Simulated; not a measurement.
# Co2B6Y2, r2SCAN: a self-consistent calculation at fixed positions

Program: an electronic-structure code (development build), plane waves with its own PAW datasets. The cell is a known structure type with other elements put in, then strained and with its atoms displaced. It was generated, and needn't be a real material.

## Input

Lengths are in Å, energies in eV and positions fractional. Keys for the starting density, mixing and convergence are left out.

```yaml
crystal:
  lattice:
    - [-3.541085, -0.010009, -0.014181]
    - [-0.009852, -3.504427, -0.023231]
    - [0.041985, 1.81389, 9.266789]
  atoms:
    - { symbol: Co, position: [0.459675, 0.648391, 0.248911] }
    - { symbol: B, position: [0.926115, 0.561329, 0.105259] }
    - { symbol: "Y", position: [0.991389, 0.185354, 0.333607] }
    - { symbol: B, position: [0.497511, 0.019521, 0.107778] }
    - { symbol: B, position: [0.512001, 0.310288, 0.581758] }
    - { symbol: Co, position: [0.478311, 0.35886, 0.804813] }
    - { symbol: B, position: [0.514302, 0.68714, 0.456789] }
    - { symbol: "Y", position: [0.969246, 0.811754, 0.658539] }
    - { symbol: B, position: [0.040353, 0.483571, 0.897216] }
    - { symbol: B, position: [0.46519, 0.962426, 0.870825] }
kpoints:
  mp_grid: { grid: [5, 5, 2], shift: [0.5, 0.0, 0.0] }
magnetization:
  spin_polarized: false
scf:
  occupations: { method: fermi_dirac }
  lower_state_search: "off"
hamiltonian:
  pseudopotentials: { kind: paw }
  xc: r2scan
basis:
  ecutwfc: 500
```

## Result

- Free energy: -18917.7539 eV per cell, -1891.7754 eV per atom (its zero depends on the PAW datasets)
- Energy extrapolated to zero smearing: -18917.6701 eV per cell
- Valence electrons: 74
- k-points at the start of the run: 26
- Spin: not polarised

Electrons near each atom are the smooth valence density's integral over a sphere (radii in Å: Co 1.39, B 1.15, Y 1.40). The spheres may overlap, only waves up to 11 Å⁻¹ are summed, and the values aren't ionic charges.

| Atom | Electrons |
|---|---|
| Co 1 | 17.53 |
| B 2 | 2.55 |
| Y 3 | 9.25 |
| B 4 | 2.47 |
| B 5 | 2.85 |
| Co 6 | 18.10 |
| B 7 | 2.94 |
| Y 8 | 9.23 |
| B 9 | 2.89 |
| B 10 | 3.32 |

Long-wave Fourier components of the smooth valence density, as its integral over the cell times exp(-iG·r), in electrons:

| h k l | d, Å | Re | Im |
|---|---|---|---|
| 0 0 1 | 9.254 | -1.49 | -0.34 |
| 0 0 2 | 4.627 | -28.9 | 8.20 |
| 1 0 0 | 3.541 | -18.0 | -3.50 |
| 0 1 -1 | 3.451 | -16.8 | -3.34 |
| 0 1 0 | 3.435 | -13.1 | 0.99 |
| 1 0 -1 | 3.316 | -6.19 | -1.51 |
| 1 0 1 | 3.298 | -9.05 | -1.94 |
| 0 0 3 | 3.085 | -4.05 | 7.19 |
| 0 1 -2 | 3.064 | -3.08 | 3.22 |
| 0 1 1 | 3.030 | 8.18 | -3.36 |
| 1 0 -2 | 2.823 | 12.7 | 11.4 |
| 1 0 2 | 2.801 | 18.2 | -3.14 |
| 0 1 -3 | 2.562 | 22.0 | 9.97 |
| 0 1 2 | 2.528 | 21.5 | -6.11 |

This state isn't known to be the ground state.
